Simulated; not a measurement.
# Br4Cs2I2Pd, PBE: a self-consistent calculation at fixed positions

Program: an electronic-structure code (development build), plane waves with its own PAW datasets. The cell is a known structure type with other elements put in, at an estimated volume. It was generated, and needn't be a real material.

## Input

Lengths are in Å, energies in eV and positions fractional. Keys for the starting density, mixing and convergence are left out.

```yaml
crystal:
  lattice:
    - [-4.279222, 4.279222, 4.591136]
    - [4.279222, -4.279222, 4.591136]
    - [4.279222, 4.279222, -4.591136]
  atoms:
    - { symbol: Br, position: [0.2043, 0.2043, 0.4086] }
    - { symbol: Br, position: [0.2043, 0.7957, 0.0] }
    - { symbol: Br, position: [0.7957, 0.7957, 0.5914] }
    - { symbol: Br, position: [0.7957, 0.2043, 0.0] }
    - { symbol: Cs, position: [0.25, 0.75, 0.5] }
    - { symbol: Cs, position: [0.75, 0.25, 0.5] }
    - { symbol: I, position: [0.3473, 0.3473, 0.0] }
    - { symbol: I, position: [0.6527, 0.6527, 0.0] }
    - { symbol: Pd, position: [0.0, 0.0, 0.0] }
kpoints:
  mp_grid: { grid: [3, 3, 3], shift: [0.0, 0.0, 0.0] }
magnetization:
  spin_polarized: false
scf:
  occupations: { method: fermi_dirac }
  lower_state_search: "off"
hamiltonian:
  pseudopotentials: { kind: paw }
  xc: pbe
basis:
  ecutwfc: 420
```

## Result

- Free energy: -44481.5632 eV per cell, -4942.3959 eV per atom (its zero depends on the PAW datasets)
- Energy extrapolated to zero smearing: -44481.5596 eV per cell
- Valence electrons: 98
- k-points at the start of the run: 6
- Spin: not polarised

Electrons near each atom are the smooth valence density's integral over a sphere (radii in Å: Br 1.40, Cs 1.40, I 1.40, Pd 1.40). The spheres may overlap, only waves up to 11 Å⁻¹ are summed, and the values aren't ionic charges.

| Atom | Electrons |
|---|---|
| Br 1 | 6.08 |
| Br 2 | 6.08 |
| Br 3 | 6.08 |
| Br 4 | 6.08 |
| Cs 5 | 6.68 |
| Cs 6 | 6.68 |
| I 7 | 15.01 |
| I 8 | 15.01 |
| Pd 9 | 17.26 |

Long-wave Fourier components of the smooth valence density, as its integral over the cell times exp(-iG·r), in electrons:

| h k l | d, Å | Re | Im |
|---|---|---|---|
| 0 1 0 | 6.261 | 5.60 | 0.00 |
| 0 1 -1 | 6.261 | 5.60 | 0.00 |
| 1 0 0 | 6.261 | 5.60 | 0.00 |
| 1 0 -1 | 6.261 | 5.60 | 0.00 |
| 0 0 1 | 6.052 | 33.9 | 0.00 |
| 1 -1 0 | 6.052 | 33.9 | 0.00 |
| 1 1 -1 | 4.591 | 14.1 | 0.00 |
| 1 -1 1 | 4.279 | 34.3 | 0.00 |
| 1 -1 -1 | 4.279 | 34.3 | 0.00 |
| 0 2 -1 | 3.658 | 14.7 | 0.00 |
| 1 1 0 | 3.658 | 14.7 | 0.00 |
| 1 1 -2 | 3.658 | 14.7 | 0.00 |
| 2 0 -1 | 3.658 | 14.7 | 0.00 |
| 0 1 1 | 3.533 | -3.76 | 0.00 |

This state isn't known to be the ground state.
